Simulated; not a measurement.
# Re2Ga2Si2, r2SCAN with spin-orbit coupling: a self-consistent calculation at fixed positions

Program: an electronic-structure code (development build), plane waves with its own PAW datasets. The cell is strained, with displaced atoms. It was generated, and needn't be a real material.

## Input

Lengths are in Å, energies in eV and positions fractional. Keys for the starting density, mixing and convergence are left out.

```yaml
crystal:
  lattice:
    - [3.180182, -0.019605, 0.011227]
    - [-0.019605, 3.190521, -0.00281]
    - [0.028309, -0.007085, 8.080128]
  atoms:
    - { symbol: Re, position: [0.70516, 0.713878, 0.724106], spin: 2, spin_axis: [0.0035, -0.00088, 0.99999] }
    - { symbol: Re, position: [0.261638, 0.249629, 0.275937], spin: 2, spin_axis: [0.0035, -0.00088, 0.99999] }
    - { symbol: Ga, position: [0.246015, 0.239861, 0.918226] }
    - { symbol: Ga, position: [0.737579, 0.777746, 0.073943] }
    - { symbol: Si, position: [0.706043, 0.737016, 0.408004] }
    - { symbol: Si, position: [0.249949, 0.277677, 0.573386] }
kpoints:
  mp_grid: { grid: [6, 6, 3], shift: [0.0, 0.0, 0.5] }
magnetization:
  noncollinear: true
  spin_orbit: true
scf:
  occupations: { method: fermi_dirac }
hamiltonian:
  pseudopotentials: { kind: paw_fr }
  xc: r2scan
basis:
  ecutwfc: 500
```

## Result

- Free energy: -30567.1684 eV per cell, -5094.5281 eV per atom (its zero depends on the PAW datasets)
- Energy extrapolated to zero smearing: -30567.1623 eV per cell
- Valence electrons: 64
- k-points at the start of the run: 108
- Spin: spinor wavefunctions, with every site's spin moment under 0.01 μB

Electrons near each atom are the smooth valence density's integral over a sphere (radii in Å: Re 1.40, Ga 1.40, Si 1.40). The spheres may overlap, only waves up to 11 Å⁻¹ are summed, and the values aren't ionic charges.

| Atom | Electrons |
|---|---|
| Re 1 | 13.89 |
| Re 2 | 14.03 |
| Ga 3 | 12.44 |
| Ga 4 | 12.41 |
| Si 5 | 4.16 |
| Si 6 | 4.10 |

Long-wave Fourier components of the smooth valence density, as its integral over the cell times exp(-iG·r), in electrons:

| h k l | d, Å | Re | Im |
|---|---|---|---|
| 0 0 1 | 8.080 | 11.3 | 0.20 |
| 0 0 2 | 4.040 | -6.51 | 0.84 |
| 0 1 0 | 3.190 | -0.13 | -0.36 |
| 1 0 0 | 3.180 | -4.04 | -0.42 |
| 0 1 -1 | 2.969 | 9.01 | 2.53 |
| 1 0 1 | 2.966 | -6.03 | -0.72 |
| 0 1 1 | 2.966 | -4.04 | -2.14 |
| 1 0 -1 | 2.952 | 6.60 | 1.40 |
| 0 0 3 | 2.693 | 8.69 | 0.12 |
| 1 0 2 | 2.507 | 18.7 | 1.75 |
| 0 1 -2 | 2.506 | -14.3 | 0.82 |
| 0 1 2 | 2.502 | 19.2 | 0.51 |
| 1 0 -2 | 2.490 | -14.9 | -0.20 |
| 1 -1 0 | 2.266 | 26.9 | 1.60 |

This state isn't known to be the ground state.
